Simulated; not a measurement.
# BRh3DyTl2I2, r2SCAN: a self-consistent calculation at fixed positions

Program: an electronic-structure code (development build), plane waves with its own PAW datasets. The cell is a stack of two films. It was generated, and needn't be a real material.

## Input

Lengths are in Å, energies in eV and positions fractional. Keys for the starting density, mixing and convergence are left out.

```yaml
crystal:
  lattice:
    - [4.238655, -0.041154, -0.020769]
    - [0.041154, -4.181051, 0.053045]
    - [-0.065364, -0.16694, 13.110553]
  atoms:
    - { symbol: B, position: [0.353635, 0.525184, 0.243778] }
    - { symbol: Rh, position: [0.384452, 0.549389, 0.080802] }
    - { symbol: Rh, position: [0.324565, 0.029121, 0.236429] }
    - { symbol: Rh, position: [0.874256, 0.538731, 0.236707] }
    - { symbol: Dy, position: [0.869119, 0.022767, 0.078282] }
    - { symbol: Tl, position: [0.206367, 0.308182, 0.584129] }
    - { symbol: Tl, position: [0.201796, 0.295887, 0.909047] }
    - { symbol: I, position: [0.711944, 0.853371, 0.431583] }
    - { symbol: I, position: [0.733212, 0.835457, 0.748472] }
kpoints:
  mp_grid: { grid: [4, 4, 2], shift: [0.0, 0.0, 0.5] }
magnetization:
  spin_polarized: false
scf:
  occupations: { method: fermi_dirac, width: 0.0311 }
  lower_state_search: standard
hamiltonian:
  pseudopotentials: { kind: paw }
  xc: r2scan
basis:
  ecutwfc: 500
```

## Result

- Free energy: -67991.2272 eV per cell, -7554.5808 eV per atom (its zero depends on the PAW datasets)
- Energy extrapolated to zero smearing: -67991.2014 eV per cell
- Valence electrons: 134
- k-points at the start of the run: 16
- Spin: not polarised

Electrons near each atom are the smooth valence density's integral over a sphere (radii in Å: B 1.15, Rh 1.40, Dy 1.40, Tl 1.40, I 1.40). The spheres may overlap, only waves up to 11 Å⁻¹ are summed, and the values aren't ionic charges.

| Atom | Electrons |
|---|---|
| B 1 | 3.10 |
| Rh 2 | 16.36 |
| Rh 3 | 16.37 |
| Rh 4 | 16.35 |
| Dy 5 | 17.92 |
| Tl 6 | 11.13 |
| Tl 7 | 11.27 |
| I 8 | 15.04 |
| I 9 | 15.07 |

Long-wave Fourier components of the smooth valence density, as its integral over the cell times exp(-iG·r), in electrons:

| h k l | d, Å | Re | Im |
|---|---|---|---|
| 0 0 1 | 13.107 | 19.0 | -30.5 |
| 0 0 2 | 6.553 | -10.0 | -21.6 |
| 0 0 3 | 4.369 | -9.45 | -7.98 |
| 1 0 0 | 4.238 | 3.47 | 5.98 |
| 0 1 0 | 4.179 | 9.05 | 6.89 |
| 1 0 -1 | 4.045 | 4.99 | -9.43 |
| 1 0 1 | 4.020 | 2.06 | -8.79 |
| 0 1 1 | 4.012 | -0.06 | -6.39 |
| 0 1 -1 | 3.953 | -8.11 | -8.36 |
| 1 0 -2 | 3.575 | 6.78 | -3.94 |
| 0 1 2 | 3.565 | -5.41 | -7.05 |
| 1 0 2 | 3.542 | -6.90 | -8.69 |
| 0 1 -2 | 3.484 | 3.87 | -14.6 |
| 0 0 4 | 3.277 | 13.3 | -4.22 |

This state isn't known to be the ground state.
